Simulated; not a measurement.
# Yb4Rh4Re4, a composed functional +U: a self-consistent calculation at fixed positions

Program: an electronic-structure code (development build), plane waves with its own PAW datasets. The cell is a known structure type with other elements put in, at an estimated volume. It was generated, and needn't be a real material.

## Input

Lengths are in Å, energies in eV and positions fractional. Keys for the starting density, mixing and convergence are left out.

```yaml
crystal:
  lattice:
    - [6.829369, 0.0, 0.0]
    - [0.0, 4.167723, 0.0]
    - [0.0, 0.0, 7.972816]
  atoms:
    - { symbol: Yb, position: [0.03427, 0.25, 0.67825] }
    - { symbol: Yb, position: [0.46573, 0.75, 0.17825] }
    - { symbol: Yb, position: [0.53427, 0.25, 0.82175] }
    - { symbol: Yb, position: [0.96573, 0.75, 0.32175] }
    - { symbol: Rh, position: [0.2647, 0.25, 0.37582] }
    - { symbol: Rh, position: [0.2353, 0.75, 0.87582] }
    - { symbol: Rh, position: [0.7647, 0.25, 0.12418] }
    - { symbol: Rh, position: [0.7353, 0.75, 0.62418] }
    - { symbol: Re, position: [0.13678, 0.25, 0.05922] }
    - { symbol: Re, position: [0.36322, 0.75, 0.55922] }
    - { symbol: Re, position: [0.63678, 0.25, 0.44078] }
    - { symbol: Re, position: [0.86322, 0.75, 0.94078] }
kpoints:
  mp_grid: { grid: [3, 4, 3], shift: [0.0, 0.0, 0.0] }
magnetization:
  spin_polarized: false
scf:
  occupations: { method: fermi_dirac, width: 0.0568 }
hamiltonian:
  pseudopotentials: { kind: paw }
  xc: { exchange: { slater: 0.22, rpbe: 0.78 }, correlation: pbesol }
  hubbard:
    projectors: all-electron-ortho-atomic
    sites:
      - { species: Re, l: d, u_eff: 1.96 }
      - { species: Rh, l: d, u_eff: 3.88 }
      - { species: Yb, l: f, u_eff: 3.17 }
basis:
  ecutwfc: 420
```

## Result

- Free energy: -123753.2683 eV per cell, -10312.7724 eV per atom (its zero depends on the PAW datasets)
- Energy extrapolated to zero smearing: -123753.1995 eV per cell
- Valence electrons: 224
- k-points at the start of the run: 12
- Spin: not polarised

Electrons near each atom are the smooth valence density's integral over a sphere (radii in Å: Yb 1.40, Rh 1.40, Re 1.40). The spheres may overlap, only waves up to 11 Å⁻¹ are summed, and the values aren't ionic charges.

| Atom | Electrons |
|---|---|
| Yb 1 | 22.20 |
| Yb 2 | 22.20 |
| Yb 3 | 22.20 |
| Yb 4 | 22.20 |
| Rh 5 | 16.57 |
| Rh 6 | 16.57 |
| Rh 7 | 16.57 |
| Rh 8 | 16.57 |
| Re 9 | 13.55 |
| Re 10 | 13.55 |
| Re 11 | 13.55 |
| Re 12 | 13.55 |

Eigenvalues of the Hubbard occupation matrices (for one spin):

- Yb 1 4f: 0.97 0.97 0.98 0.98 0.98 0.99 0.99
- Yb 2 4f: 0.97 0.97 0.98 0.98 0.98 0.99 0.99
- Yb 3 4f: 0.97 0.97 0.98 0.98 0.98 0.99 0.99
- Yb 4 4f: 0.97 0.97 0.98 0.98 0.98 0.99 0.99
- Rh 5 4d: 0.79 0.81 0.82 0.88 0.90
- Rh 6 4d: 0.79 0.81 0.82 0.88 0.90
- Rh 7 4d: 0.79 0.81 0.82 0.88 0.90
- Rh 8 4d: 0.79 0.81 0.82 0.88 0.90
- Re 9 5d: 0.52 0.53 0.61 0.62 0.67
- Re 10 5d: 0.52 0.53 0.61 0.62 0.67
- Re 11 5d: 0.52 0.53 0.61 0.62 0.67
- Re 12 5d: 0.52 0.53 0.61 0.62 0.67

Long-wave Fourier components of the smooth valence density, as its integral over the cell times exp(-iG·r), in electrons:

| h k l | d, Å | Re | Im |
|---|---|---|---|
| 1 0 1 | 5.187 | -2.02 | 0.00 |
| 1 0 -1 | 5.187 | -2.02 | 0.00 |
| 0 0 2 | 3.986 | -15.7 | 0.00 |
| 0 1 1 | 3.693 | 16.5 | 0.00 |
| 0 1 -1 | 3.693 | -16.5 | 0.00 |
| 1 0 2 | 3.443 | 16.5 | 0.00 |
| 1 0 -2 | 3.443 | -16.5 | 0.00 |
| 2 0 0 | 3.415 | 12.1 | 0.00 |
| 1 1 1 | 3.249 | 13.8 | 0.00 |
| 1 1 -1 | 3.249 | 13.8 | 0.00 |
| 1 -1 1 | 3.249 | -13.8 | 0.00 |
| 1 -1 -1 | 3.249 | -13.8 | 0.00 |
| 2 0 1 | 3.139 | 18.9 | 0.00 |
| 2 0 -1 | 3.139 | -18.9 | 0.00 |

This state isn't known to be the ground state.
